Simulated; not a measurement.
# Bi4S6Ag2Cl2, r2SCAN: a self-consistent calculation at fixed positions

Program: an electronic-structure code (development build), plane waves with its own PAW datasets. The cell is a crystal's, with a point defect. It was generated, and needn't be a real material.

## Input

Lengths are in Å, energies in eV and positions fractional. Keys for the starting density, mixing and convergence are left out.

```yaml
crystal:
  lattice:
    - [7.973358, 0.013161, 0.022396]
    - [0.006778, 4.147602, -0.002025]
    - [-2.504973, -0.009523, 10.811737]
  atoms:
    - { symbol: Bi, position: [0.055946, 0.241547, 0.133529] }
    - { symbol: S, position: [0.96401, 0.785571, 0.843171] }
    - { symbol: Ag, position: [0.065862, 0.24608, 0.405782] }
    - { symbol: Ag, position: [0.953181, 0.691502, 0.61175] }
    - { symbol: S, position: [0.678522, 0.229632, 0.580177] }
    - { symbol: S, position: [0.327365, 0.758029, 0.425574] }
    - { symbol: S, position: [0.186587, 0.242947, 0.676962] }
    - { symbol: S, position: [0.786122, 0.778415, 0.342464] }
    - { symbol: Cl, position: [0.631407, 0.259061, 0.902824] }
    - { symbol: Cl, position: [0.409979, 0.73896, 0.098204] }
    - { symbol: Bi, position: [0.55437, 0.254592, 0.342408] }
    - { symbol: S, position: [0.486435, 0.763129, 0.655647] }
    - { symbol: Bi, position: [0.177915, 0.22538, 0.931229] }
    - { symbol: Bi, position: [0.825144, 0.723733, 0.094338] }
kpoints:
  mp_grid: { grid: [3, 4, 2], shift: [0.5, 0.0, 0.5] }
magnetization:
  spin_polarized: false
scf:
  occupations: { method: fermi_dirac, width: 0.0825 }
  lower_state_search: "off"
hamiltonian:
  pseudopotentials: { kind: paw }
  xc: r2scan
basis:
  ecutwfc: 500
```

## Result

- Free energy: -72452.5530 eV per cell, -5175.1824 eV per atom (its zero depends on the PAW datasets)
- Energy extrapolated to zero smearing: -72452.4755 eV per cell
- Valence electrons: 148
- k-points at the start of the run: 12
- Spin: not polarised

Electrons near each atom are the smooth valence density's integral over a sphere (radii in Å: Bi 1.40, S 1.32, Ag 1.40, Cl 1.28). The spheres may overlap, only waves up to 11 Å⁻¹ are summed, and the values aren't ionic charges.

| Atom | Electrons |
|---|---|
| Bi 1 | 13.15 |
| S 2 | 5.23 |
| Ag 3 | 17.84 |
| Ag 4 | 17.86 |
| S 5 | 5.05 |
| S 6 | 5.04 |
| S 7 | 5.05 |
| S 8 | 5.24 |
| Cl 9 | 6.13 |
| Cl 10 | 6.18 |
| Bi 11 | 12.61 |
| S 12 | 4.73 |
| Bi 13 | 12.76 |
| Bi 14 | 12.81 |

Long-wave Fourier components of the smooth valence density, as the integral over the cell of the density times exp(-iG·r), in electrons:

| h k l | d, Å | Re | Im |
|---|---|---|---|
| 0 0 1 | 10.819 | -7.62 | -12.7 |
| 1 0 0 | 7.773 | 33.8 | 0.13 |
| 1 0 -1 | 7.108 | -4.09 | -6.49 |
| 1 0 1 | 5.735 | 1.53 | 0.43 |
| 0 0 2 | 5.409 | 16.0 | -3.53 |
| 1 0 -2 | 4.992 | -1.95 | 10.0 |
| 0 1 0 | 4.148 | -2.81 | -14.2 |
| 1 0 2 | 4.038 | 20.0 | -17.8 |
| 2 0 -1 | 3.948 | -15.2 | 6.24 |
| 2 0 0 | 3.886 | 23.8 | -14.1 |
| 0 1 -1 | 3.874 | 16.9 | 0.83 |
| 0 1 1 | 3.872 | -10.8 | -2.31 |
| 1 1 0 | 3.664 | -24.7 | -5.37 |
| 1 -1 0 | 3.655 | 18.5 | -2.05 |

This state isn't known to be the ground state.
